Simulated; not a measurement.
# Si4Tm4Mo2, r2SCAN: a self-consistent calculation at fixed positions

Program: an electronic-structure code (development build), plane waves with its own PAW datasets. The cell is a known structure type with other elements put in, at an estimated volume. It was generated, and needn't be a real material.

## Input

Lengths are in Å, energies in eV and positions fractional. Keys for the starting density, mixing and convergence are left out.

```yaml
crystal:
  lattice:
    - [4.2747488, 4.2747488, 0.0]
    - [-4.2747488, 4.2747488, 0.0]
    - [2.1373749, 2.1373749, -5.07117597]
  atoms:
    - { symbol: Si, position: [0.375, 0.0, 0.25], spin: 0.0 }
    - { symbol: Si, position: [0.875, 0.5, 0.25], spin: 0.0 }
    - { symbol: Si, position: [0.125, 0.5, 0.75], spin: 0.0 }
    - { symbol: Si, position: [0.625, 0.0, 0.75], spin: 0.0 }
    - { symbol: Tm, position: [0.0, 0.75, 0.5], spin: 2.0 }
    - { symbol: Tm, position: [0.5, 0.25, 0.5], spin: -2.0 }
    - { symbol: Tm, position: [0.0, 0.25, 0.5], spin: 2.0 }
    - { symbol: Tm, position: [0.5, 0.75, 0.5], spin: -2.0 }
    - { symbol: Mo, position: [0.0, 0.0, 0.0], spin: 2.0 }
    - { symbol: Mo, position: [0.5, 0.5, 0.0], spin: -2.0 }
kpoints:
  mp_grid: { grid: [4, 3, 4], shift: [0.0, 0.0, 0.0] }
magnetization:
  spin_polarized: true
scf:
  occupations: { method: tetrahedron }
hamiltonian:
  pseudopotentials: { kind: paw }
  xc: r2scan
basis:
  ecutwfc: 500
```

## Result

- Free energy: -64172.1647 eV per cell, -6417.2165 eV per atom (its zero depends on the PAW datasets)
- Valence electrons: 136
- k-points at the start of the run: 20
- Spin: collinear
- Total spin moment of the cell: about 0.0 μB

Electrons near each atom are the smooth valence density's integral over a sphere (radii in Å: Si 1.40, Tm 1.40, Mo 1.40). The spheres may overlap, only waves up to 11 Å⁻¹ are summed, and the values aren't ionic charges. The spin moments are the program's own, from other spheres that don't overlap.

| Atom | Electrons | Spin moment, μB |
|---|---|---|
| Si 1 | 3.79 | 0.01 |
| Si 2 | 3.79 | -0.01 |
| Si 3 | 3.79 | -0.01 |
| Si 4 | 3.79 | 0.01 |
| Tm 5 | 21.43 | 1.74 |
| Tm 6 | 21.43 | -1.74 |
| Tm 7 | 21.43 | 1.74 |
| Tm 8 | 21.43 | -1.74 |
| Mo 9 | 12.15 | 1.92 |
| Mo 10 | 12.15 | -1.92 |

Long-wave Fourier components of the smooth valence density, as its integral over the cell times exp(-iG·r), in electrons:

| h k l | d, Å | Re | Im |
|---|---|---|---|
| 0 0 1 | 5.071 | -56.6 | 0.00 |
| 1 1 1 | 3.939 | 13.9 | 0.00 |
| 1 -1 1 | 3.939 | 13.9 | 0.00 |
| 1 1 0 | 3.939 | 13.9 | 0.00 |
| 1 -1 0 | 3.939 | 13.9 | 0.00 |
| 0 2 0 | 3.023 | -42.8 | 0.00 |
| 2 0 1 | 3.023 | -42.8 | 0.00 |
| 1 1 2 | 2.652 | 15.4 | 0.00 |
| 1 -1 2 | 2.652 | 15.4 | 0.00 |
| 1 1 -1 | 2.652 | 15.4 | 0.00 |
| 1 -1 -1 | 2.652 | 15.4 | 0.00 |
| 2 0 2 | 2.596 | 69.8 | 0.00 |
| 0 2 1 | 2.596 | 69.8 | 0.00 |
| 0 2 -1 | 2.596 | 69.8 | 0.00 |

This state isn't known to be the ground state. An open f shell has many self-consistent states, and a run often ends in a higher one.
